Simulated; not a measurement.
# Hf2Au, PBE0: a self-consistent calculation at fixed positions

Program: an electronic-structure code (development build), plane waves with its own PAW datasets. The cell is strained, with displaced atoms. It was generated, and needn't be a real material.

## Input

Lengths are in Å, energies in eV and positions fractional. Keys for the starting density, mixing and convergence are left out.

```yaml
crystal:
  lattice:
    - [0.046191, 3.246983, 0.023513]
    - [3.109944, 0.046191, -0.010889]
    - [1.597625, 1.604357, -5.722847]
  atoms:
    - { symbol: Hf, position: [0.441267, 0.374494, 0.287054] }
    - { symbol: Hf, position: [0.720447, 0.648374, 0.669081] }
    - { symbol: Au, position: [0.966459, 0.890542, 0.020694] }
kpoints:
  mp_grid: { grid: [4, 5, 2], shift: [0, 0, 0] }
magnetization:
  spin_polarized: false
scf:
  occupations: { method: fermi_dirac }
hamiltonian:
  pseudopotentials: { kind: paw }
  xc: pbe0
basis:
  ecutwfc: 420
```

## Result

The hybrid ran on the mesh above. Its free energy and density were then corrected to a 6×6×3 mesh, by adding the change that a PBE run showed between the two meshes.

- Free energy: -44587.9235 eV per cell, -14862.6412 eV per atom (its zero depends on the PAW datasets)
- Valence electrons: 71
- k-points at the start of the run: 22
- Spin: not polarised

Electrons near each atom are the smooth valence density's integral over a sphere (radii in Å: Hf 1.40, Au 1.40). The spheres may overlap, only waves up to 11 Å⁻¹ are summed, and the values aren't ionic charges.

| Atom | Electrons |
|---|---|
| Hf 1 | 24.28 |
| Hf 2 | 23.93 |
| Au 3 | 18.33 |

Long-wave Fourier components of the smooth valence density, as its integral over the cell times exp(-iG·r), in electrons:

| h k l | d, Å | Re | Im |
|---|---|---|---|
| 0 0 1 | 5.729 | -0.19 | -4.44 |
| 1 0 0 | 3.135 | -8.04 | 13.7 |
| 1 0 1 | 3.111 | -3.96 | 7.29 |
| 0 1 1 | 3.006 | -6.34 | 5.24 |
| 0 1 0 | 2.995 | -13.5 | 9.07 |
| 0 0 2 | 2.864 | -12.9 | -9.66 |
| 1 0 -1 | 2.491 | 31.9 | -13.9 |
| 1 0 2 | 2.455 | 38.1 | -7.23 |
| 0 1 2 | 2.420 | 37.0 | 9.77 |
| 0 1 -1 | 2.402 | 33.1 | 1.01 |
| 1 1 1 | 2.279 | 30.7 | -5.69 |
| 1 -1 0 | 2.213 | 31.8 | -15.2 |
| 1 1 0 | 2.121 | 1.21 | 8.36 |
| 1 1 2 | 2.114 | -7.18 | 8.75 |

This state isn't known to be the ground state.
